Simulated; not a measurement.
# Ru3LuB2, a composed functional: a self-consistent calculation at fixed positions

Program: an electronic-structure code (development build), plane waves with its own PAW datasets. The cell is strained, with displaced atoms. It was generated, and needn't be a real material.

## Input

Lengths are in Å, energies in eV and positions fractional. Keys for the starting density, mixing and convergence are left out.

```yaml
crystal:
  lattice:
    - [2.621664, 4.603286, 0.08224]
    - [-2.675186, 4.634188, 0.072537]
    - [0.00538, 0.049552, 2.902958]
  atoms:
    - { symbol: Ru, position: [0.476562, 0.502023, 0.434886] }
    - { symbol: Ru, position: [0.479196, 0.951028, 0.586991] }
    - { symbol: Ru, position: [0.972327, 0.507483, 0.563386] }
    - { symbol: Lu, position: [0.00235, 0.98489, 0.04495] }
    - { symbol: B, position: [0.359391, 0.318649, 0.937636] }
    - { symbol: B, position: [0.686704, 0.658457, 0.994] }
kpoints:
  mp_grid: { grid: [2, 2, 4], shift: [0, 0, 0] }
magnetization:
  spin_polarized: false
scf:
  occupations: { method: fermi_dirac }
hamiltonian:
  pseudopotentials: { kind: paw }
  xc: { exchange: pbe, correlation: pbe, exx: { coeff: 0.282 } }
basis:
  ecutwfc: 420
```

## Result

The hybrid ran on the mesh above. Its free energy and density were then corrected to a 4×4×6 mesh, by adding the change that a PBE run showed between the two meshes.

- Free energy: -32682.6744 eV per cell, -5447.1124 eV per atom (its zero depends on the PAW datasets)
- Valence electrons: 79
- k-points at the start of the run: 12
- Spin: not polarised

Electrons near each atom are the smooth valence density's integral over a sphere (radii in Å: Ru 1.40, Lu 1.40, B 1.15). The spheres may overlap, only waves up to 11 Å⁻¹ are summed, and the values aren't ionic charges.

| Atom | Electrons |
|---|---|
| Ru 1 | 15.96 |
| Ru 2 | 16.09 |
| Ru 3 | 16.06 |
| Lu 4 | 23.08 |
| B 5 | 3.41 |
| B 6 | 4.24 |

Long-wave Fourier components of the smooth valence density, as its integral over the cell times exp(-iG·r), in electrons:

| h k l | d, Å | Re | Im |
|---|---|---|---|
| 0 1 0 | 4.618 | 5.25 | 6.50 |
| 1 1 0 | 4.617 | 7.01 | -3.53 |
| 1 0 0 | 4.571 | 5.89 | -1.30 |
| 0 0 1 | 2.902 | -6.52 | 0.75 |
| 1 2 0 | 2.675 | 11.6 | -3.56 |
| 1 -1 0 | 2.648 | 9.50 | -1.28 |
| 2 1 0 | 2.648 | 8.76 | 0.08 |
| 1 1 1 | 2.495 | 22.4 | -10.5 |
| 1 0 1 | 2.473 | 20.0 | -1.73 |
| 0 1 1 | 2.472 | 20.9 | -1.49 |
| 0 1 -1 | 2.442 | 22.0 | -0.62 |
| 1 0 -1 | 2.428 | 20.2 | 3.11 |
| 1 1 -1 | 2.420 | 16.7 | 17.8 |
| 0 2 0 | 2.309 | 33.3 | 5.89 |

This state isn't known to be the ground state.
